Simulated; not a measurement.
# Bi4O10Ge2, PBE: a self-consistent calculation at fixed positions

Program: an electronic-structure code (development build), plane waves with its own PAW datasets. The cell matches entry 1526265 of the Crystallography Open Database, at 1.022 times its volume per atom.

## Input

Lengths are in Å, energies in eV and positions fractional. Keys for the starting density, mixing and convergence are left out.

```yaml
crystal:
  lattice:
    - [0.0, 5.533787, 0.0]
    - [7.891666, -2.766893, 0.0]
    - [0.0, 0.0, -5.415918]
  atoms:
    - { symbol: Bi, position: [0.38585, 0.33554, 0.75] }
    - { symbol: Bi, position: [0.61415, 0.66446, 0.25] }
    - { symbol: Bi, position: [0.05031, 0.66446, 0.75] }
    - { symbol: Bi, position: [0.94969, 0.33554, 0.25] }
    - { symbol: O, position: [0.579, 0.0, 0.471] }
    - { symbol: O, position: [0.421, 0.0, 0.971] }
    - { symbol: O, position: [0.2638, 0.1916, 0.334] }
    - { symbol: O, position: [0.7362, 0.8084, 0.834] }
    - { symbol: O, position: [0.0722, 0.8084, 0.334] }
    - { symbol: O, position: [0.9278, 0.1916, 0.834] }
    - { symbol: Ge, position: [0.6862, 0.0, 0.7874] }
    - { symbol: Ge, position: [0.3138, 0.0, 0.2874] }
    - { symbol: O, position: [0.735, 0.506, 0.525] }
    - { symbol: O, position: [0.265, 0.494, 0.025] }
    - { symbol: O, position: [0.229, 0.494, 0.525] }
    - { symbol: O, position: [0.771, 0.506, 0.025] }
kpoints:
  mp_grid: { grid: [4, 3, 4], shift: [0.5, 0.5, 0.5] }
magnetization:
  spin_polarized: false
scf:
  occupations: { method: fermi_dirac }
  lower_state_search: "off"
hamiltonian:
  pseudopotentials: { kind: paw }
  xc: pbe
basis:
  ecutwfc: 420
```

## Result

- Free energy: -63848.0620 eV per cell, -3990.5039 eV per atom (its zero depends on the PAW datasets)
- Energy extrapolated to zero smearing: -63848.0620 eV per cell
- Valence electrons: 148
- k-points at the start of the run: 12
- Spin: not polarised

Electrons near each atom are the smooth valence density's integral over a sphere (radii in Å: Bi 1.40, O 0.95, Ge 1.40). The spheres may overlap, only waves up to 11 Å⁻¹ are summed, and the values aren't ionic charges.

| Atom | Electrons |
|---|---|
| Bi 1 | 12.66 |
| Bi 2 | 12.66 |
| Bi 3 | 12.66 |
| Bi 4 | 12.66 |
| O 5 | 5.79 |
| O 6 | 5.79 |
| O 7 | 5.72 |
| O 8 | 5.72 |
| O 9 | 5.72 |
| O 10 | 5.72 |
| Ge 11 | 14.90 |
| Ge 12 | 14.90 |
| O 13 | 5.68 |
| O 14 | 5.68 |
| O 15 | 5.68 |
| O 16 | 5.68 |

Long-wave Fourier components of the smooth valence density, as its integral over the cell times exp(-iG·r), in electrons:

| h k l | d, Å | Re | Im |
|---|---|---|---|
| 0 1 0 | 7.892 | -4.62 | 0.00 |
| 1 0 0 | 5.222 | -4.97 | 0.00 |
| 1 -1 0 | 5.222 | -4.97 | 0.00 |
| 0 2 0 | 3.946 | 18.0 | 0.00 |
| 1 1 0 | 3.813 | -28.2 | 0.00 |
| 1 -2 0 | 3.813 | -28.2 | 0.00 |
| 1 0 1 | 3.759 | -12.1 | 7.03 |
| 1 0 -1 | 3.759 | 12.1 | 7.03 |
| 1 -1 1 | 3.759 | -12.1 | 7.03 |
| 1 -1 -1 | 3.759 | 12.1 | 7.03 |
| 1 1 1 | 3.118 | -45.2 | -1.87 |
| 1 1 -1 | 3.118 | 45.2 | -1.87 |
| 1 -2 1 | 3.118 | -45.2 | -1.87 |
| 1 -2 -1 | 3.118 | 45.2 | -1.87 |

This state isn't known to be the ground state.
